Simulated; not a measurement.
# BiRbS2, r2SCAN: a self-consistent calculation at fixed positions

Program: an electronic-structure code (development build), plane waves with its own PAW datasets. The cell is a known structure type with other elements put in, at an estimated volume. It was generated, and needn't be a real material.

## Input

Lengths are in Å, energies in eV and positions fractional. Keys for the starting density, mixing and convergence are left out.

```yaml
crystal:
  lattice:
    - [2.102486, 3.641606, 0.0]
    - [-2.102486, 3.641606, 0.0]
    - [0.0, -2.427737, 7.499317]
  atoms:
    - { symbol: Bi, position: [0.0, 0.0, 0.0] }
    - { symbol: Rb, position: [0.5, 0.5, 0.5] }
    - { symbol: S, position: [0.73773, 0.73773, 0.21319] }
    - { symbol: S, position: [0.26227, 0.26227, 0.78681] }
kpoints:
  mp_grid: { grid: [5, 5, 3], shift: [0.5, 0.5, 0.0] }
magnetization:
  spin_polarized: false
scf:
  occupations: { method: fermi_dirac }
  lower_state_search: "off"
hamiltonian:
  pseudopotentials: { kind: paw }
  xc: r2scan
basis:
  ecutwfc: 500
```

## Result

- Free energy: -17504.2638 eV per cell, -4376.0659 eV per atom (its zero depends on the PAW datasets)
- Energy extrapolated to zero smearing: -17504.2638 eV per cell
- Valence electrons: 36
- k-points at the start of the run: 24
- Spin: not polarised

Electrons near each atom are the smooth valence density's integral over a sphere (radii in Å: Bi 1.40, Rb 1.40, S 1.32). The spheres may overlap, only waves up to 11 Å⁻¹ are summed, and the values aren't ionic charges.

| Atom | Electrons |
|---|---|
| Bi 1 | 12.53 |
| Rb 2 | 7.49 |
| S 3 | 5.26 |
| S 4 | 5.26 |

Long-wave Fourier components of the smooth valence density, as its integral over the cell times exp(-iG·r), in electrons:

| h k l | d, Å | Re | Im |
|---|---|---|---|
| 0 0 1 | 7.499 | 7.93 | 0.00 |
| 0 0 2 | 3.750 | 8.26 | 0.00 |
| 0 1 0 | 3.595 | 3.57 | 0.00 |
| 1 1 -1 | 3.595 | 3.56 | 0.00 |
| 1 0 0 | 3.595 | 3.57 | 0.00 |
| 0 1 -1 | 3.465 | 7.32 | 0.00 |
| 1 1 0 | 3.465 | 7.32 | 0.00 |
| 1 0 -1 | 3.465 | 7.32 | 0.00 |
| 0 1 1 | 3.057 | 17.5 | 0.00 |
| 1 1 -2 | 3.057 | 17.5 | 0.00 |
| 1 0 1 | 3.057 | 17.5 | 0.00 |
| 0 1 -2 | 2.831 | 1.73 | 0.00 |
| 1 1 1 | 2.831 | 1.73 | 0.00 |
| 1 0 -2 | 2.831 | 1.73 | 0.00 |

This state isn't known to be the ground state.
